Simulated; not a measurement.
# Si2Pd2Y, r2SCAN: a self-consistent calculation at fixed positions

Program: an electronic-structure code (development build), plane waves with its own PAW datasets. The cell is a known structure type with other elements put in, at an estimated volume. It was generated, and needn't be a real material.

## Input

Lengths are in Å, energies in eV and positions fractional. Keys for the starting density, mixing and convergence are left out.

```yaml
crystal:
  lattice:
    - [0.0, 3.947568, 0.0]
    - [3.947568, 0.0, 0.0]
    - [1.973784, 1.973784, -5.092086]
  atoms:
    - { symbol: Si, position: [0.375, 0.375, 0.25] }
    - { symbol: Si, position: [0.625, 0.625, 0.75] }
    - { symbol: Pd, position: [0.75, 0.25, 0.5] }
    - { symbol: Pd, position: [0.25, 0.75, 0.5] }
    - { symbol: "Y", position: [0.0, 0.0, 0.0] }
kpoints:
  mp_grid: { grid: [5, 5, 4], shift: [0.0, 0.0, 0.0] }
magnetization:
  spin_polarized: false
scf:
  occupations: { method: fermi_dirac }
  lower_state_search: "off"
hamiltonian:
  pseudopotentials: { kind: paw }
  xc: r2scan
basis:
  ecutwfc: 500
```

## Result

- Free energy: -19113.7200 eV per cell, -3822.7440 eV per atom (its zero depends on the PAW datasets)
- Energy extrapolated to zero smearing: -19113.6784 eV per cell
- Valence electrons: 55
- k-points at the start of the run: 33
- Spin: not polarised

Electrons near each atom are the smooth valence density's integral over a sphere (radii in Å: Si 1.40, Pd 1.40, Y 1.40). The spheres may overlap, only waves up to 11 Å⁻¹ are summed, and the values aren't ionic charges.

| Atom | Electrons |
|---|---|
| Si 1 | 3.96 |
| Si 2 | 3.96 |
| Pd 3 | 17.86 |
| Pd 4 | 17.86 |
| Y 5 | 8.89 |

Long-wave Fourier components of the smooth valence density, as its integral over the cell times exp(-iG·r), in electrons:

| h k l | d, Å | Re | Im |
|---|---|---|---|
| 0 0 1 | 5.092 | -22.5 | 0.00 |
| 0 1 0 | 3.681 | 3.99 | 0.00 |
| 0 1 1 | 3.681 | 3.98 | 0.00 |
| 1 0 0 | 3.681 | 3.99 | 0.00 |
| 1 0 1 | 3.681 | 3.98 | 0.00 |
| 1 1 1 | 2.791 | -15.5 | 0.00 |
| 1 -1 0 | 2.791 | -15.5 | 0.00 |
| 0 1 2 | 2.574 | 5.16 | 0.00 |
| 0 1 -1 | 2.574 | 5.17 | 0.00 |
| 1 0 2 | 2.574 | 5.16 | 0.00 |
| 1 0 -1 | 2.574 | 5.17 | 0.00 |
| 0 0 2 | 2.546 | 23.0 | 0.00 |
| 1 1 0 | 2.448 | 23.2 | 0.00 |
| 1 1 2 | 2.448 | 23.2 | 0.00 |

This state isn't known to be the ground state.
